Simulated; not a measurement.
# InLu3Se, a composed functional: a self-consistent calculation at fixed positions

Program: an electronic-structure code (development build), plane waves with its own PAW datasets. The cell is a known structure type with other elements put in, at an estimated volume. It was generated, and needn't be a real material.

## Input

Lengths are in Å, energies in eV and positions fractional. Keys for the starting density, mixing and convergence are left out.

```yaml
crystal:
  lattice:
    - [4.973658, 0.0, 0.0]
    - [0.0, 4.973658, 0.0]
    - [0.0, 0.0, 4.973658]
  atoms:
    - { symbol: In, position: [0.0, 0.0, 0.0] }
    - { symbol: Lu, position: [0.5, 0.5, 0.0] }
    - { symbol: Lu, position: [0.0, 0.5, 0.5] }
    - { symbol: Lu, position: [0.5, 0.0, 0.5] }
    - { symbol: Se, position: [0.5, 0.5, 0.5] }
kpoints:
  mp_grid: { grid: [4, 4, 4], shift: [0.0, 0.0, 0.0] }
magnetization:
  spin_polarized: false
scf:
  occupations: { method: fermi_dirac, width: 0.0678 }
  lower_state_search: "off"
hamiltonian:
  pseudopotentials: { kind: paw }
  xc: { exchange: r2scan, correlation: pbe }
basis:
  ecutwfc: 500
```

## Result

- Free energy: -55316.2489 eV per cell, -11063.2498 eV per atom (its zero depends on the PAW datasets)
- Energy extrapolated to zero smearing: -55316.2220 eV per cell
- Valence electrons: 104
- k-points at the start of the run: 10
- Spin: not polarised

Electrons near each atom are the smooth valence density's integral over a sphere (radii in Å: In 1.40, Lu 1.40, Se 1.40). The spheres may overlap, only waves up to 11 Å⁻¹ are summed, and the values aren't ionic charges.

| Atom | Electrons |
|---|---|
| In 1 | 11.39 |
| Lu 2 | 23.04 |
| Lu 3 | 23.04 |
| Lu 4 | 23.04 |
| Se 5 | 15.95 |

Long-wave Fourier components of the smooth valence density, as its integral over the cell times exp(-iG·r), in electrons:

| h k l | d, Å | Re | Im |
|---|---|---|---|
| 0 0 1 | 4.974 | -24.5 | 0.00 |
| 0 1 0 | 4.974 | -24.5 | 0.00 |
| 1 0 0 | 4.974 | -24.5 | 0.00 |
| 0 1 1 | 3.517 | 1.94 | 0.00 |
| 0 1 -1 | 3.517 | 1.94 | 0.00 |
| 1 0 1 | 3.517 | 1.94 | 0.00 |
| 1 0 -1 | 3.517 | 1.94 | 0.00 |
| 1 1 0 | 3.517 | 1.94 | 0.00 |
| 1 -1 0 | 3.517 | 1.94 | 0.00 |
| 1 1 1 | 2.872 | 46.8 | 0.00 |
| 1 1 -1 | 2.872 | 46.8 | 0.00 |
| 1 -1 1 | 2.872 | 46.8 | 0.00 |
| 1 -1 -1 | 2.872 | 46.8 | 0.00 |
| 0 0 2 | 2.487 | 61.3 | 0.00 |

This state isn't known to be the ground state.
